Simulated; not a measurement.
# Co2FeP6N6, r2SCAN: a self-consistent calculation at fixed positions

Program: an electronic-structure code (development build), plane waves with its own PAW datasets. The cell is a known structure type with other elements put in, at an estimated volume. It was generated, and needn't be a real material.

## Input

Lengths are in Å, energies in eV and positions fractional. Keys for the starting density, mixing and convergence are left out.

```yaml
crystal:
  lattice:
    - [0.0, 5.810901, 5.810901]
    - [5.810901, 0.0, 5.810901]
    - [5.810901, 5.810901, 0.0]
  atoms:
    - { symbol: Co, position: [0.5, 0.5, 0.5] }
    - { symbol: Co, position: [0.25, 0.25, 0.25] }
    - { symbol: Fe, position: [0.0, 0.0, 0.0] }
    - { symbol: P, position: [0.81, 0.19, 0.19] }
    - { symbol: P, position: [0.81, 0.19, 0.81] }
    - { symbol: P, position: [0.19, 0.81, 0.81] }
    - { symbol: P, position: [0.19, 0.81, 0.19] }
    - { symbol: P, position: [0.81, 0.81, 0.19] }
    - { symbol: P, position: [0.19, 0.19, 0.81] }
    - { symbol: "N", position: [0.69, 0.31, 0.31] }
    - { symbol: "N", position: [0.69, 0.31, 0.69] }
    - { symbol: "N", position: [0.31, 0.69, 0.69] }
    - { symbol: "N", position: [0.31, 0.69, 0.31] }
    - { symbol: "N", position: [0.69, 0.69, 0.31] }
    - { symbol: "N", position: [0.31, 0.31, 0.69] }
kpoints:
  mp_grid: { grid: [3, 3, 3], shift: [0.0, 0.0, 0.0] }
magnetization:
  spin_polarized: false
scf:
  occupations: { method: fermi_dirac }
  lower_state_search: "off"
hamiltonian:
  pseudopotentials: { kind: paw }
  xc: r2scan
basis:
  ecutwfc: 500
```

## Result

- Free energy: -21591.8981 eV per cell, -1439.4599 eV per atom (its zero depends on the PAW datasets)
- Energy extrapolated to zero smearing: -21591.6552 eV per cell
- Valence electrons: 110
- k-points at the start of the run: 4
- Spin: not polarised

Electrons near each atom are the smooth valence density's integral over a sphere (radii in Å: Co 1.39, Fe 1.40, P 1.39, N 1.02). The spheres may overlap, only waves up to 11 Å⁻¹ are summed, and the values aren't ionic charges.

| Atom | Electrons |
|---|---|
| Co 1 | 16.16 |
| Co 2 | 15.75 |
| Fe 3 | 16.79 |
| P 4 | 5.95 |
| P 5 | 5.95 |
| P 6 | 5.95 |
| P 7 | 5.95 |
| P 8 | 5.95 |
| P 9 | 5.95 |
| N 10 | 5.11 |
| N 11 | 5.11 |
| N 12 | 5.11 |
| N 13 | 5.11 |
| N 14 | 5.11 |
| N 15 | 5.11 |

Long-wave Fourier components of the smooth valence density, as its integral over the cell times exp(-iG·r), in electrons:

| h k l | d, Å | Re | Im |
|---|---|---|---|
| 0 0 1 | 6.710 | -2.66 | -15.9 |
| 0 1 0 | 6.710 | -2.66 | -15.9 |
| 1 0 0 | 6.710 | -2.66 | -15.9 |
| 1 1 1 | 6.710 | -2.66 | 15.9 |
| 0 1 1 | 5.811 | 35.3 | 0.00 |
| 1 0 1 | 5.811 | 35.3 | 0.00 |
| 1 1 0 | 5.811 | 35.3 | 0.00 |
| 0 1 -1 | 4.109 | 35.3 | 0.00 |
| 1 0 -1 | 4.109 | 35.3 | 0.00 |
| 1 1 2 | 4.109 | 35.3 | 0.00 |
| 1 2 1 | 4.109 | 35.3 | 0.00 |
| 1 -1 0 | 4.109 | 35.3 | 0.00 |
| 2 1 1 | 4.109 | 35.3 | 0.00 |
| 1 1 -1 | 3.504 | -0.08 | -13.4 |

This state isn't known to be the ground state.
